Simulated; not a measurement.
# Pr2Co2SiB, PBE: a self-consistent calculation at fixed positions

Program: an electronic-structure code (development build), plane waves with its own PAW datasets. The cell is a known structure type with other elements put in, then strained and with its atoms displaced. It was generated, and needn't be a real material.

## Input

Lengths are in Å, energies in eV and positions fractional. Keys for the starting density, mixing and convergence are left out.

```yaml
crystal:
  lattice:
    - [-2.088913, 3.100236, 4.627648]
    - [4.076772, -0.07733, 0.007533]
    - [1.970942, 3.0558, -4.649993]
  atoms:
    - { symbol: Pr, position: [0.296243, 0.7914, 0.68965] }
    - { symbol: Pr, position: [0.712496, 0.19609, 0.334878] }
    - { symbol: Co, position: [0.771982, 0.446249, 0.78574] }
    - { symbol: Co, position: [0.222072, 0.49428, 0.189906] }
    - { symbol: Si, position: [0.998414, 0.953513, 0.034384] }
    - { symbol: B, position: [0.450907, 0.506267, 0.506463] }
kpoints:
  mp_grid: { grid: [4, 5, 4], shift: [0.0, 0.5, 0.5] }
magnetization:
  spin_polarized: true
scf:
  occupations: { method: cold, width: 0.2815 }
hamiltonian:
  pseudopotentials: { kind: paw }
  xc: pbe
basis:
  ecutwfc: 420
```

## Result

- Free energy: -24914.6419 eV per cell, -4152.4403 eV per atom (its zero depends on the PAW datasets)
- Energy extrapolated to zero smearing: -24914.6083 eV per cell
- Valence electrons: 67
- k-points at the start of the run: 40
- Spin: collinear
- Total spin moment of the cell: about 4.5 μB

Electrons near each atom are the smooth valence density's integral over a sphere (radii in Å: Pr 1.40, Co 1.39, Si 1.40, B 1.15). The spheres may overlap, only waves up to 11 Å⁻¹ are summed, and the values aren't ionic charges. The spin moments are the program's own, from other spheres that don't overlap.

| Atom | Electrons | Spin moment, μB |
|---|---|---|
| Pr 1 | 10.49 | 1.97 |
| Pr 2 | 10.42 | 2.10 |
| Co 3 | 16.87 | -0.28 |
| Co 4 | 17.16 | 0.01 |
| Si 5 | 3.32 | -0.01 |
| B 6 | 3.31 | 0.01 |

Long-wave Fourier components of the smooth valence density, as its integral over the cell times exp(-iG·r), in electrons:

| h k l | d, Å | Re | Im |
|---|---|---|---|
| 0 0 1 | 5.146 | 0.91 | 0.85 |
| 1 0 0 | 5.112 | 0.19 | -0.49 |
| 1 0 -1 | 4.643 | 20.7 | -1.04 |
| 0 1 0 | 3.736 | -23.0 | -4.33 |
| 1 -1 -1 | 3.726 | -21.0 | 6.00 |
| 1 -1 0 | 3.458 | -18.4 | 2.44 |
| 0 1 1 | 3.339 | -13.5 | -0.58 |
| 1 0 1 | 3.076 | -8.93 | -3.25 |
| 0 1 -1 | 2.783 | -1.21 | 0.10 |
| 1 0 -2 | 2.773 | 18.9 | -0.38 |
| 2 -1 -1 | 2.764 | 5.67 | 1.50 |
| 2 0 -1 | 2.757 | 8.30 | -0.41 |
| 1 -1 -2 | 2.712 | 1.45 | 3.30 |
| 1 1 0 | 2.709 | 9.90 | 0.63 |

This state isn't known to be the ground state. An open f shell has many self-consistent states, and a run often ends in a higher one.
